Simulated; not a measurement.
# CrC2N2S2, PBE +U with spin-orbit coupling: a self-consistent calculation at fixed positions

Program: an electronic-structure code (development build), plane waves with its own PAW datasets. The cell is a known structure type with other elements put in, at an estimated volume. It was generated, and needn't be a real material.

## Input

Lengths are in Å, energies in eV and positions fractional. Keys for the starting density, mixing and convergence are left out.

```yaml
crystal:
  lattice:
    - [3.963294, 0.0, 0.0]
    - [1.680591, 5.249941, 0.0]
    - [0.527551, 1.118448, 6.015241]
  atoms:
    - { symbol: Cr, position: [0.0, 0.0, 0.0], spin: 3, spin_axis: [0.08591, 0.18213, 0.97952] }
    - { symbol: C, position: [0.22451, 0.51547, 0.78756] }
    - { symbol: C, position: [0.77549, 0.48453, 0.21244] }
    - { symbol: "N", position: [0.84415, 0.28463, 0.15861] }
    - { symbol: "N", position: [0.15585, 0.71537, 0.84139] }
    - { symbol: S, position: [0.32667, 0.22294, 0.71543] }
    - { symbol: S, position: [0.67333, 0.77706, 0.28457] }
kpoints:
  mp_grid: { grid: [5, 4, 3], shift: [0.0, 0.0, 0.0] }
magnetization:
  noncollinear: true
  spin_orbit: true
scf:
  occupations: { method: fermi_dirac, width: 0.0353 }
hamiltonian:
  pseudopotentials: { kind: paw_fr }
  xc: pbe
  hubbard:
    projectors: all-electron-ortho-atomic
    sites: [{ species: Cr, l: d, u_eff: 6.51 }]
basis:
  ecutwfc: 420
```

## Result

- Free energy: -6448.7267 eV per cell, -921.2467 eV per atom (its zero depends on the PAW datasets)
- Energy extrapolated to zero smearing: -6448.7267 eV per cell
- Valence electrons: 44
- k-points at the start of the run: 31
- Spin: spinor wavefunctions
- Total spin moment of the cell: about (3.1, -1.2, 2.2) μB

Electrons near each atom are the smooth valence density's integral over a sphere (radii in Å: Cr 1.40, C 1.06, N 1.02, S 1.32). The spheres may overlap, only waves up to 11 Å⁻¹ are summed, and the values aren't ionic charges. The spin moments are the program's own, under a smooth weight round each atom that overlaps its neighbours', so an atom can show some of a neighbour's spin and they needn't add up to the total.

| Atom | Electrons | Spin moment (x, y, z), μB |
|---|---|---|
| Cr 1 | 13.51 | 2.59, -0.96, 1.87 |
| C 2 | 4.83 | 0.03, -0.01, 0.02 |
| C 3 | 4.83 | 0.03, -0.01, 0.02 |
| N 4 | 5.45 | 0.12, -0.04, 0.09 |
| N 5 | 5.45 | 0.12, -0.04, 0.09 |
| S 6 | 5.63 | 0.02, -0.01, 0.02 |
| S 7 | 5.63 | 0.02, -0.01, 0.02 |

Eigenvalues of the Hubbard occupation matrices (spin and orbital together):

- Cr 1 3d: 0.02 0.03 0.03 0.05 0.20 0.32 0.97 0.97 0.98 0.99

Long-wave Fourier components of the smooth valence density, as its integral over the cell times exp(-iG·r), in electrons:

| h k l | d, Å | Re | Im |
|---|---|---|---|
| 0 0 1 | 6.015 | 16.7 | 0.00 |
| 0 1 0 | 5.162 | 5.11 | 0.00 |
| 0 1 1 | 4.327 | 8.97 | 0.00 |
| 1 0 0 | 3.773 | 12.6 | 0.00 |
| 0 1 -1 | 3.605 | 8.28 | 0.00 |
| 1 1 0 | 3.592 | 8.93 | 0.00 |
| 1 1 1 | 3.315 | 2.81 | 0.00 |
| 1 0 1 | 3.236 | 27.1 | 0.00 |
| 1 0 -1 | 3.159 | -1.74 | 0.00 |
| 0 0 2 | 3.008 | -1.99 | 0.00 |
| 1 1 -1 | 2.895 | 22.1 | 0.00 |
| 0 1 2 | 2.834 | 4.67 | 0.00 |
| 1 -1 0 | 2.692 | 5.38 | 0.00 |
| 0 2 0 | 2.581 | 2.75 | 0.00 |

This state isn't known to be the ground state.
